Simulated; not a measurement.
# Zn, a composed functional: a self-consistent calculation at fixed positions

Program: an electronic-structure code (development build), plane waves with its own PAW datasets. The cell is a known structure type with other elements put in, at an estimated volume. It was generated, and needn't be a real material.

## Input

Lengths are in Å, energies in eV and positions fractional. Keys for the starting density, mixing and convergence are left out.

```yaml
crystal:
  lattice:
    - [-1.617637, 1.617637, 1.617637]
    - [1.617637, -1.617637, 1.617637]
    - [1.617637, 1.617637, -1.617637]
  atoms:
    - { symbol: Zn, position: [0.0, 0.0, 0.0] }
kpoints:
  mp_grid: { grid: [8, 8, 8], shift: [0.0, 0.0, 0.0] }
magnetization:
  spin_polarized: false
scf:
  occupations: { method: gaussian, width: 0.2463 }
  lower_state_search: "off"
hamiltonian:
  pseudopotentials: { kind: paw }
  xc: { exchange: r2scan, correlation: pbe }
basis:
  ecutwfc: 500
```

## Result

- Free energy: -3324.8427 eV per cell, -3324.8427 eV per atom (its zero depends on the PAW datasets)
- Energy extrapolated to zero smearing: -3324.8366 eV per cell
- Valence electrons: 12
- k-points at the start of the run: 29
- Spin: not polarised

Electrons near each atom are the smooth valence density's integral over a sphere (radii in Å: Zn 1.40). The spheres may overlap, only waves up to 11 Å⁻¹ are summed, and the values aren't ionic charges.

| Atom | Electrons |
|---|---|
| Zn 1 | 11.11 |

Long-wave Fourier components of the smooth valence density, as its integral over the cell times exp(-iG·r), in electrons:

| h k l | d, Å | Re | Im |
|---|---|---|---|
| 1 0 -1 | 2.288 | 7.07 | 0.00 |
| 1 -1 0 | 2.288 | 7.07 | 0.00 |
| 0 0 1 | 2.288 | 7.07 | 0.00 |
| 0 1 0 | 2.288 | 7.07 | 0.00 |
| 0 1 -1 | 2.288 | 7.07 | 0.00 |
| 1 0 0 | 2.288 | 7.07 | 0.00 |
| 1 -1 -1 | 1.618 | 5.31 | 0.00 |
| 1 1 -1 | 1.618 | 5.31 | 0.00 |
| 1 -1 1 | 1.618 | 5.31 | 0.00 |
| 0 1 1 | 1.321 | 4.20 | 0.00 |
| 0 1 -2 | 1.321 | 4.20 | 0.00 |
| 0 2 -1 | 1.321 | 4.20 | 0.00 |
| 1 0 -2 | 1.321 | 4.20 | 0.00 |
| 1 1 -2 | 1.321 | 4.20 | 0.00 |

This state isn't known to be the ground state.
